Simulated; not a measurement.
# FeRb, r2SCAN: a self-consistent calculation at fixed positions

Program: an electronic-structure code (development build), plane waves with its own PAW datasets. The cell is a known structure type with other elements put in, at an estimated volume. It was generated, and needn't be a real material.

## Input

Lengths are in Å, energies in eV and positions fractional. Keys for the starting density, mixing and convergence are left out.

```yaml
crystal:
  lattice:
    - [3.414656, 0.0, 0.0]
    - [0.0, 3.414656, 0.0]
    - [0.0, 0.0, 4.828779]
  atoms:
    - { symbol: Fe, position: [0.0, 0.0, 0.0] }
    - { symbol: Rb, position: [0.5, 0.5, 0.5] }
kpoints:
  mp_grid: { grid: [5, 5, 4], shift: [0.5, 0.5, 0.0] }
magnetization:
  spin_polarized: false
scf:
  occupations: { method: fermi_dirac }
  lower_state_search: "off"
hamiltonian:
  pseudopotentials: { kind: paw }
  xc: r2scan
basis:
  ecutwfc: 500
```

## Result

- Free energy: -7758.5170 eV per cell, -3879.2585 eV per atom (its zero depends on the PAW datasets)
- Energy extrapolated to zero smearing: -7758.3692 eV per cell
- Valence electrons: 25
- k-points at the start of the run: 18
- Spin: not polarised

Electrons near each atom are the smooth valence density's integral over a sphere (radii in Å: Fe 1.40, Rb 1.40). The spheres may overlap, only waves up to 11 Å⁻¹ are summed, and the values aren't ionic charges.

| Atom | Electrons |
|---|---|
| Fe 1 | 15.03 |
| Rb 2 | 7.52 |

Long-wave Fourier components of the smooth valence density, as its integral over the cell times exp(-iG·r), in electrons:

| h k l | d, Å | Re | Im |
|---|---|---|---|
| 0 0 1 | 4.829 | 7.62 | 0.00 |
| 0 1 0 | 3.415 | 7.41 | 0.00 |
| 1 0 0 | 3.415 | 7.41 | 0.00 |
| 0 1 1 | 2.788 | 14.7 | 0.00 |
| 0 1 -1 | 2.788 | 14.7 | 0.00 |
| 1 0 1 | 2.788 | 14.7 | 0.00 |
| 1 0 -1 | 2.788 | 14.7 | 0.00 |
| 1 1 0 | 2.414 | 12.9 | 0.00 |
| 1 -1 0 | 2.414 | 12.9 | 0.00 |
| 0 0 2 | 2.414 | 12.8 | 0.00 |
| 1 1 1 | 2.160 | 6.78 | 0.00 |
| 1 1 -1 | 2.160 | 6.78 | 0.00 |
| 1 -1 1 | 2.160 | 6.78 | 0.00 |
| 1 -1 -1 | 2.160 | 6.78 | 0.00 |

A later search on this cell and these settings reached a state 17 meV per atom lower, so the state above isn't the ground state.
